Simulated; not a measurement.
# F6PdZn, r2SCAN with spin-orbit coupling: a self-consistent calculation at fixed positions

Program: an electronic-structure code (development build), plane waves with its own PAW datasets. The cell is strained, with displaced atoms. It was generated, and needn't be a real material.

## Input

Lengths are in Å, energies in eV and positions fractional. Keys for the starting density, mixing and convergence are left out.

```yaml
crystal:
  lattice:
    - [2.511899, 4.382719, 0.091714]
    - [-2.505323, 4.378922, 0.149458]
    - [-0.055425, -2.792183, 4.520726]
  atoms:
    - { symbol: F, position: [0.242047, 0.618587, 0.781042] }
    - { symbol: F, position: [0.925606, 0.25444, 0.802681] }
    - { symbol: F, position: [0.594184, 0.942444, 0.776759] }
    - { symbol: F, position: [0.763251, 0.351906, 0.192967] }
    - { symbol: F, position: [0.073144, 0.755917, 0.215818] }
    - { symbol: F, position: [0.369859, 0.117, 0.241964] }
    - { symbol: Pd, position: [0.986404, 0.994118, 0.956636], spin: 1, spin_axis: [-0.01043, -0.52546, 0.85075] }
    - { symbol: Zn, position: [0.494395, 0.520007, 0.513029] }
kpoints:
  mp_grid: { grid: [4, 4, 4], shift: [0.5, 0.0, 0.5] }
magnetization:
  noncollinear: true
  spin_orbit: true
scf:
  occupations: { method: fermi_dirac }
hamiltonian:
  pseudopotentials: { kind: paw_fr }
  xc: r2scan
basis:
  ecutwfc: 500
```

## Result

- Free energy: -15155.5174 eV per cell, -1894.4397 eV per atom (its zero depends on the PAW datasets)
- Energy extrapolated to zero smearing: -15155.5173 eV per cell
- Valence electrons: 72
- k-points at the start of the run: 64
- Spin: spinor wavefunctions, with every site's spin moment under 0.01 μB

Electrons near each atom are the smooth valence density's integral over a sphere (radii in Å: F 0.96, Pd 1.40, Zn 1.40). The spheres may overlap, only waves up to 11 Å⁻¹ are summed, and the values aren't ionic charges.

| Atom | Electrons |
|---|---|
| F 1 | 6.80 |
| F 2 | 6.91 |
| F 3 | 6.72 |
| F 4 | 6.76 |
| F 5 | 6.72 |
| F 6 | 6.67 |
| Pd 7 | 18.98 |
| Zn 8 | 10.92 |

Long-wave Fourier components of the smooth valence density, as its integral over the cell times exp(-iG·r), in electrons:

| h k l | d, Å | Re | Im |
|---|---|---|---|
| 0 0 1 | 4.595 | 12.2 | 4.46 |
| 0 1 0 | 4.204 | 6.49 | -1.03 |
| 1 0 0 | 4.163 | 6.67 | -0.26 |
| 1 1 -1 | 4.106 | 6.33 | -2.29 |
| 1 1 0 | 3.790 | 24.0 | 2.18 |
| 1 0 -1 | 3.670 | 24.9 | 1.47 |
| 0 1 -1 | 3.600 | 23.4 | -4.47 |
| 0 1 1 | 2.765 | 14.3 | 0.12 |
| 1 0 1 | 2.713 | 18.2 | 3.66 |
| 1 1 -2 | 2.637 | 16.3 | -3.74 |
| 2 1 -1 | 2.525 | 3.17 | -1.12 |
| 1 2 -1 | 2.519 | 3.73 | -1.33 |
| 1 -1 0 | 2.508 | 2.35 | 1.52 |
| 1 1 1 | 2.393 | 3.34 | 3.68 |

This state isn't known to be the ground state.
